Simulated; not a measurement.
# O8Zn2Ag4Ge2, r2SCAN: a self-consistent calculation at fixed positions

Program: an electronic-structure code (development build), plane waves with its own PAW datasets. The cell is a known structure type with other elements put in, then strained and with its atoms displaced. It was generated, and needn't be a real material.

## Input

Lengths are in Å, energies in eV and positions fractional. Keys for the starting density, mixing and convergence are left out.

```yaml
crystal:
  lattice:
    - [7.298325, 0.050134, -0.06384]
    - [0.039465, 5.712149, 0.07935]
    - [-0.025091, 0.077969, 5.63348]
  atoms:
    - { symbol: O, position: [0.270067, 0.787399, 0.341679] }
    - { symbol: O, position: [0.743043, 0.217269, 0.847195] }
    - { symbol: Zn, position: [0.004495, 0.164012, 0.974619] }
    - { symbol: Zn, position: [0.508849, 0.808196, 0.536037] }
    - { symbol: O, position: [0.744341, 0.648884, 0.447191] }
    - { symbol: O, position: [0.235344, 0.385482, 0.940423] }
    - { symbol: O, position: [0.546434, 0.097923, 0.429331] }
    - { symbol: O, position: [0.030033, 0.908816, 0.876873] }
    - { symbol: Ag, position: [0.75142, 0.672542, 0.01421] }
    - { symbol: Ag, position: [0.251373, 0.282187, 0.506615] }
    - { symbol: Ge, position: [0.266096, 0.697271, 0.00241] }
    - { symbol: Ge, position: [0.775334, 0.292387, 0.492608] }
    - { symbol: O, position: [0.933132, 0.160624, 0.327711] }
    - { symbol: O, position: [0.409963, 0.831813, 0.821186] }
    - { symbol: Ag, position: [0.510014, 0.180427, 0.043288] }
    - { symbol: Ag, position: [0.998741, 0.797435, 0.508384] }
kpoints:
  mp_grid: { grid: [3, 3, 3], shift: [0.5, 0.5, 0.5] }
magnetization:
  spin_polarized: false
scf:
  occupations: { method: cold, width: 0.1764 }
  lower_state_search: "off"
hamiltonian:
  pseudopotentials: { kind: paw }
  xc: r2scan
basis:
  ecutwfc: 500
```

## Result

- Free energy: -50212.1734 eV per cell, -3138.2608 eV per atom (its zero depends on the PAW datasets)
- Energy extrapolated to zero smearing: -50212.1734 eV per cell
- Valence electrons: 176
- k-points at the start of the run: 14
- Spin: not polarised

Electrons near each atom are the smooth valence density's integral over a sphere (radii in Å: O 0.95, Zn 1.40, Ag 1.40, Ge 1.40). The spheres may overlap, only waves up to 11 Å⁻¹ are summed, and the values aren't ionic charges.

| Atom | Electrons |
|---|---|
| O 1 | 5.58 |
| O 2 | 5.61 |
| Zn 3 | 12.55 |
| Zn 4 | 12.37 |
| O 5 | 5.62 |
| O 6 | 5.63 |
| O 7 | 5.69 |
| O 8 | 5.81 |
| Ag 9 | 17.76 |
| Ag 10 | 17.78 |
| Ge 11 | 13.98 |
| Ge 12 | 13.64 |
| O 13 | 5.78 |
| O 14 | 5.87 |
| Ag 15 | 18.07 |
| Ag 16 | 18.15 |

Long-wave Fourier components of the smooth valence density, as the integral over the cell of the density times exp(-iG·r), in electrons:

| h k l | d, Å | Re | Im |
|---|---|---|---|
| 1 0 0 | 7.297 | 0.67 | 1.33 |
| 0 1 0 | 5.710 | 12.9 | 0.55 |
| 0 0 1 | 5.631 | -1.69 | 0.63 |
| 1 1 0 | 4.528 | 0.30 | 3.64 |
| 1 0 -1 | 4.488 | -12.1 | -2.05 |
| 1 -1 0 | 4.467 | -1.22 | -7.72 |
| 1 0 1 | 4.429 | -5.47 | 2.68 |
| 0 1 1 | 4.067 | -6.93 | 1.65 |
| 0 1 -1 | 3.955 | 0.82 | -0.92 |
| 2 0 0 | 3.649 | -7.28 | 5.89 |
| 1 1 1 | 3.553 | 8.57 | 3.80 |
| 1 -1 -1 | 3.552 | 5.53 | -0.68 |
| 1 1 -1 | 3.505 | 2.98 | -1.30 |
| 1 -1 1 | 3.449 | -6.27 | 3.51 |

This state isn't known to be the ground state.
